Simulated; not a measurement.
# Si4Gd4Co2, PBE: a self-consistent calculation at fixed positions

Program: an electronic-structure code (development build), plane waves with its own PAW datasets. The cell is strained, with displaced atoms. It was generated, and needn't be a real material.

## Input

Lengths are in Å, energies in eV and positions fractional. Keys for the starting density, mixing and convergence are left out.

```yaml
crystal:
  lattice:
    - [-0.003333, 4.317736, 0.026043]
    - [5.397876, -2.163097, 0.006323]
    - [-0.421942, 2.104076, -9.072677]
  atoms:
    - { symbol: Si, position: [0.346631, 0.255163, 0.585905] }
    - { symbol: Si, position: [0.615744, 0.687828, 0.430709] }
    - { symbol: Gd, position: [0.165746, 0.286114, 0.897557] }
    - { symbol: Gd, position: [0.81431, 0.72487, 0.108213] }
    - { symbol: Gd, position: [0.992528, 0.662647, 0.679938] }
    - { symbol: Gd, position: [0.978891, 0.331937, 0.331991] }
    - { symbol: Co, position: [0.241485, 0.923628, 0.373786] }
    - { symbol: Co, position: [0.685211, 0.059326, 0.635158] }
    - { symbol: Si, position: [0.518092, 0.866363, 0.871617] }
    - { symbol: Si, position: [0.485924, 0.139906, 0.116931] }
kpoints:
  mp_grid: { grid: [5, 4, 2], shift: [0.5, 0.0, 0.5] }
magnetization:
  spin_polarized: false
scf:
  occupations: { method: fermi_dirac }
  lower_state_search: "off"
hamiltonian:
  pseudopotentials: { kind: paw }
  xc: pbe
basis:
  ecutwfc: 420
```

## Result

- Free energy: -50102.1860 eV per cell, -5010.2186 eV per atom (its zero depends on the PAW datasets)
- Energy extrapolated to zero smearing: -50100.5059 eV per cell
- Valence electrons: 122
- k-points at the start of the run: 20
- Spin: not polarised

Electrons near each atom are the smooth valence density's integral over a sphere (radii in Å: Si 1.40, Gd 1.40, Co 1.39). The spheres may overlap, only waves up to 11 Å⁻¹ are summed, and the values aren't ionic charges.

| Atom | Electrons |
|---|---|
| Si 1 | 3.37 |
| Si 2 | 3.28 |
| Gd 3 | 15.87 |
| Gd 4 | 15.83 |
| Gd 5 | 15.87 |
| Gd 6 | 15.86 |
| Co 7 | 16.45 |
| Co 8 | 16.62 |
| Si 9 | 3.32 |
| Si 10 | 3.26 |

Long-wave Fourier components of the smooth valence density, as its integral over the cell times exp(-iG·r), in electrons:

| h k l | d, Å | Re | Im |
|---|---|---|---|
| 0 0 1 | 9.084 | -12.5 | 1.24 |
| 0 1 0 | 5.389 | 9.85 | 1.16 |
| 0 1 -1 | 4.740 | -17.0 | -0.99 |
| 0 0 2 | 4.542 | -8.60 | 0.81 |
| 0 1 1 | 4.537 | -8.84 | -0.21 |
| 1 0 0 | 3.936 | 25.6 | 1.63 |
| 1 -1 1 | 3.923 | 19.7 | 0.56 |
| 1 -1 0 | 3.911 | -8.41 | -2.12 |
| 1 0 1 | 3.887 | -3.80 | -2.79 |
| 0 1 -2 | 3.562 | -19.5 | 0.51 |
| 0 1 2 | 3.391 | 26.1 | -3.15 |
| 1 0 -1 | 3.387 | 4.57 | 4.17 |
| 1 -1 2 | 3.355 | 2.79 | 2.02 |
| 1 -1 -1 | 3.333 | 35.0 | 6.78 |

This state isn't known to be the ground state.
